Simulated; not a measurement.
# ReF3, PBE: a self-consistent calculation at fixed positions

Program: an electronic-structure code (development build), plane waves with its own PAW datasets. The system is an isolated atom, molecule or cluster in a periodic box.

## Input

Lengths are in Å, energies in eV and positions fractional. Keys for the starting density, mixing and convergence are left out.

```yaml
crystal:
  lattice:
    - [11.454134, 0.0, 0.0]
    - [0.0, 11.660848, 0.0]
    - [0.0, 0.0, 10.620859]
  atoms:
    - { symbol: Re, position: [0.529657547, 0.54264971, 0.482553841] }
    - { symbol: F, position: [0.561229597, 0.365907048, 0.448971095] }
    - { symbol: F, position: [0.372510585, 0.619540632, 0.401736456] }
    - { symbol: F, position: [0.627489415, 0.634092952, 0.598263544] }
kpoints:
  mp_grid: { grid: [1, 1, 1], shift: [0.0, 0.0, 0.0] }
magnetization:
  spin_polarized: false
scf:
  occupations: { method: cold, width: 0.0128 }
  lower_state_search: "off"
hamiltonian:
  pseudopotentials: { kind: paw }
  xc: pbe
basis:
  ecutwfc: 420
```

## Result

- Free energy: -13285.9750 eV per cell, -3321.4938 eV per atom (its zero depends on the PAW datasets)
- Energy extrapolated to zero smearing: -13285.9726 eV per cell
- Valence electrons: 36
- k-points at the start of the run: 1
- Spin: not polarised

Electrons near each atom are the smooth valence density's integral over a sphere (radii in Å: Re 1.40, F 0.96). The spheres may overlap, only waves up to 11 Å⁻¹ are summed, and the values aren't ionic charges.

| Atom | Electrons |
|---|---|
| Re 1 | 13.02 |
| F 2 | 6.55 |
| F 3 | 6.53 |
| F 4 | 6.59 |

Long-wave Fourier components of the smooth valence density, as its integral over the cell times exp(-iG·r), in electrons:

| h k l | d, Å | Re | Im |
|---|---|---|---|
| 0 1 0 | 11.661 | -27.8 | 8.45 |
| 1 0 0 | 11.454 | -29.8 | 5.14 |
| 0 0 1 | 10.621 | -31.6 | -3.75 |
| 1 1 0 | 8.171 | 24.5 | -9.21 |
| 1 -1 0 | 8.171 | 22.4 | 1.78 |
| 0 1 1 | 7.852 | 23.3 | -3.46 |
| 0 1 -1 | 7.852 | 26.1 | -9.65 |
| 1 0 1 | 7.788 | 22.0 | -1.38 |
| 1 0 -1 | 7.788 | 31.1 | -8.21 |
| 1 1 1 | 6.476 | -17.7 | 0.46 |
| 1 1 -1 | 6.476 | -26.3 | 15.0 |
| 1 -1 1 | 6.476 | -18.3 | 1.03 |
| 1 -1 -1 | 6.476 | -21.9 | -2.47 |
| 0 2 0 | 5.830 | 9.36 | -12.9 |

This state isn't known to be the ground state.
